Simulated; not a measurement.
# Ni2Bi4, r2SCAN: a self-consistent calculation at fixed positions

Program: an electronic-structure code (development build), plane waves with its own PAW datasets. The cell is strained, with displaced atoms. It was generated, and needn't be a real material.

## Input

Lengths are in Å, energies in eV and positions fractional. Keys for the starting density, mixing and convergence are left out.

```yaml
crystal:
  lattice:
    - [-0.002503, 4.110327, 0.006095]
    - [6.508302, -2.05913, -0.003476]
    - [1.068111, -0.008813, -5.496604]
  atoms:
    - { symbol: Ni, position: [0.175077, 0.450413, 0.608044] }
    - { symbol: Ni, position: [0.759969, 0.542804, 0.315442] }
    - { symbol: Bi, position: [0.476023, 0.837987, 0.284079] }
    - { symbol: Bi, position: [0.571761, 0.153372, 0.681636] }
    - { symbol: Bi, position: [0.149426, 0.283787, 0.20633] }
    - { symbol: Bi, position: [0.816066, 0.692944, 0.860088] }
kpoints:
  mp_grid: { grid: [5, 3, 4], shift: [0.5, 0.5, 0.5] }
magnetization:
  spin_polarized: false
scf:
  occupations: { method: fermi_dirac }
  lower_state_search: "off"
hamiltonian:
  pseudopotentials: { kind: paw }
  xc: r2scan
basis:
  ecutwfc: 500
```

## Result

- Free energy: -61333.8736 eV per cell, -10222.3123 eV per atom (its zero depends on the PAW datasets)
- Energy extrapolated to zero smearing: -61333.8228 eV per cell
- Valence electrons: 96
- k-points at the start of the run: 30
- Spin: not polarised

Electrons near each atom are the smooth valence density's integral over a sphere (radii in Å: Ni 1.38, Bi 1.40). The spheres may overlap, only waves up to 11 Å⁻¹ are summed, and the values aren't ionic charges.

| Atom | Electrons |
|---|---|
| Ni 1 | 17.51 |
| Ni 2 | 17.69 |
| Bi 3 | 12.84 |
| Bi 4 | 12.80 |
| Bi 5 | 12.80 |
| Bi 6 | 12.81 |

Long-wave Fourier components of the smooth valence density, as its integral over the cell times exp(-iG·r), in electrons:

| h k l | d, Å | Re | Im |
|---|---|---|---|
| 0 1 0 | 6.388 | -25.5 | -0.82 |
| 0 0 1 | 5.497 | -16.0 | -7.88 |
| 0 1 1 | 4.625 | 16.9 | 11.5 |
| 1 -1 0 | 3.913 | -0.69 | 3.30 |
| 1 0 0 | 3.912 | -1.09 | 5.56 |
| 0 1 -1 | 3.821 | 4.99 | 3.10 |
| 1 -1 -1 | 3.284 | 10.9 | -0.88 |
| 1 0 1 | 3.274 | 6.78 | 8.36 |
| 0 2 0 | 3.194 | 2.80 | -1.42 |
| 1 0 -1 | 3.107 | -0.98 | 3.59 |
| 1 -1 1 | 3.099 | 8.76 | -12.9 |
| 0 2 1 | 3.023 | -7.79 | -4.80 |
| 1 -2 0 | 2.958 | -20.4 | -1.17 |
| 1 1 0 | 2.956 | -33.1 | -5.47 |

This state isn't known to be the ground state.
